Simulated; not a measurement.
# SiMg2, PBE: a self-consistent calculation at fixed positions

Program: an electronic-structure code (development build), plane waves with its own PAW datasets. The cell is strained, with displaced atoms. It was generated, and needn't be a real material.

## Input

Lengths are in Å, energies in eV and positions fractional. Keys for the starting density, mixing and convergence are left out.

```yaml
crystal:
  lattice:
    - [-0.120457, 3.134067, 3.128562]
    - [3.204978, -0.167619, 3.175724]
    - [3.201228, 3.177478, -0.163869]
  atoms:
    - { symbol: Si, position: [0.003261, 0.978819, 0.015139] }
    - { symbol: Mg, position: [0.287917, 0.245411, 0.229513] }
    - { symbol: Mg, position: [0.734187, 0.757982, 0.738523] }
kpoints:
  mp_grid: { grid: [5, 5, 5], shift: [0.0, 0.0, 0.0] }
magnetization:
  spin_polarized: false
scf:
  occupations: { method: fermi_dirac }
  lower_state_search: "off"
hamiltonian:
  pseudopotentials: { kind: paw }
  xc: pbe
basis:
  ecutwfc: 420
```

## Result

- Free energy: -4483.6868 eV per cell, -1494.5623 eV per atom (its zero depends on the PAW datasets)
- Energy extrapolated to zero smearing: -4483.6779 eV per cell
- Valence electrons: 24
- k-points at the start of the run: 63
- Spin: not polarised

Electrons near each atom are the smooth valence density's integral over a sphere (radii in Å: Si 1.40, Mg 1.40). The spheres may overlap, only waves up to 11 Å⁻¹ are summed, and the values aren't ionic charges.

| Atom | Electrons |
|---|---|
| Si 1 | 3.28 |
| Mg 2 | 8.89 |
| Mg 3 | 8.89 |

Long-wave Fourier components of the smooth valence density, as its integral over the cell times exp(-iG·r), in electrons:

| h k l | d, Å | Re | Im |
|---|---|---|---|
| 0 1 0 | 3.830 | 2.57 | 0.27 |
| 0 0 1 | 3.824 | 2.40 | -0.16 |
| 1 0 0 | 3.755 | -0.71 | 0.15 |
| 1 1 1 | 3.573 | 3.21 | 0.06 |
| 0 1 1 | 3.260 | -13.1 | -1.26 |
| 1 0 1 | 3.232 | -13.1 | -0.62 |
| 1 1 0 | 3.227 | -13.1 | 1.33 |
| 0 1 -1 | 2.363 | 12.9 | -1.34 |
| 1 -1 0 | 2.343 | 12.5 | -0.76 |
| 1 0 -1 | 2.338 | 12.4 | -2.07 |
| 1 2 1 | 2.251 | 12.5 | 0.14 |
| 1 1 2 | 2.251 | 12.4 | 1.47 |
| 2 1 1 | 2.212 | 11.8 | -0.58 |
| 1 -1 1 | 2.002 | -2.13 | -0.08 |

This state isn't known to be the ground state.
